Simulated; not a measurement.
# O6HfCs2, a composed functional: a self-consistent calculation at fixed positions

Program: an electronic-structure code (development build), plane waves with its own PAW datasets. The cell is a known structure type with other elements put in, at an estimated volume, with no exact symmetry. It was generated, and needn't be a real material.

## Input

Lengths are in Å, energies in eV and positions fractional. Keys for the starting density, mixing and convergence are left out.

```yaml
crystal:
  lattice:
    - [0.02911252, 4.40962268, 4.43375028]
    - [4.44485179, 0.00983632, 4.45302648]
    - [4.42827487, 4.41232195, 0.02641324]
  atoms:
    - { symbol: O, position: [0.785052, 0.23034, 0.224185] }
    - { symbol: O, position: [0.226849, 0.750987, 0.247332] }
    - { symbol: O, position: [0.241784, 0.761331, 0.752593] }
    - { symbol: O, position: [0.764161, 0.268952, 0.731914] }
    - { symbol: O, position: [0.250298, 0.248492, 0.747308] }
    - { symbol: O, position: [0.759027, 0.757453, 0.239973] }
    - { symbol: Hf, position: [0.979386, 0.010242, 0.009747] }
    - { symbol: Cs, position: [0.269156, 0.245898, 0.250402] }
    - { symbol: Cs, position: [0.747014, 0.753842, 0.745576] }
kpoints:
  mp_grid: { grid: [4, 4, 4], shift: [0.0, 0.5, 0.0] }
magnetization:
  spin_polarized: false
scf:
  occupations: { method: fermi_dirac, width: 0.0209 }
  lower_state_search: "off"
hamiltonian:
  pseudopotentials: { kind: paw }
  xc: { exchange: rpw86, correlation: vwn5 }
basis:
  ecutwfc: 420
```

## Result

- Free energy: -30935.9030 eV per cell, -3437.3226 eV per atom (its zero depends on the PAW datasets)
- Energy extrapolated to zero smearing: -30935.8811 eV per cell
- Valence electrons: 80
- k-points at the start of the run: 32
- Spin: not polarised

Electrons near each atom are the smooth valence density's integral over a sphere (radii in Å: O 0.95, Hf 1.40, Cs 1.40). The spheres may overlap, only waves up to 11 Å⁻¹ are summed, and the values aren't ionic charges.

| Atom | Electrons |
|---|---|
| O 1 | 5.53 |
| O 2 | 5.39 |
| O 3 | 5.34 |
| O 4 | 5.37 |
| O 5 | 5.34 |
| O 6 | 5.41 |
| Hf 7 | 24.29 |
| Cs 8 | 6.71 |
| Cs 9 | 6.70 |

Long-wave Fourier components of the smooth valence density, as its integral over the cell times exp(-iG·r), in electrons:

| h k l | d, Å | Re | Im |
|---|---|---|---|
| 1 1 1 | 5.128 | 24.8 | 0.08 |
| 0 1 0 | 5.113 | 22.8 | -1.36 |
| 0 0 1 | 5.088 | 22.2 | -1.37 |
| 1 0 0 | 5.083 | 23.8 | 2.84 |
| 1 1 0 | 4.430 | 20.9 | 1.41 |
| 0 1 1 | 4.422 | 21.1 | -3.54 |
| 1 0 1 | 4.406 | 21.1 | 0.82 |
| 1 2 1 | 3.146 | 15.3 | -1.74 |
| 2 1 1 | 3.127 | 15.3 | 0.98 |
| 1 1 2 | 3.126 | 15.4 | -2.56 |
| 0 1 -1 | 3.122 | 15.4 | 1.12 |
| 1 -1 0 | 3.117 | 15.2 | 3.16 |
| 1 0 -1 | 3.114 | 15.1 | 4.65 |
| 2 2 1 | 2.679 | 17.3 | 1.09 |

This state isn't known to be the ground state.
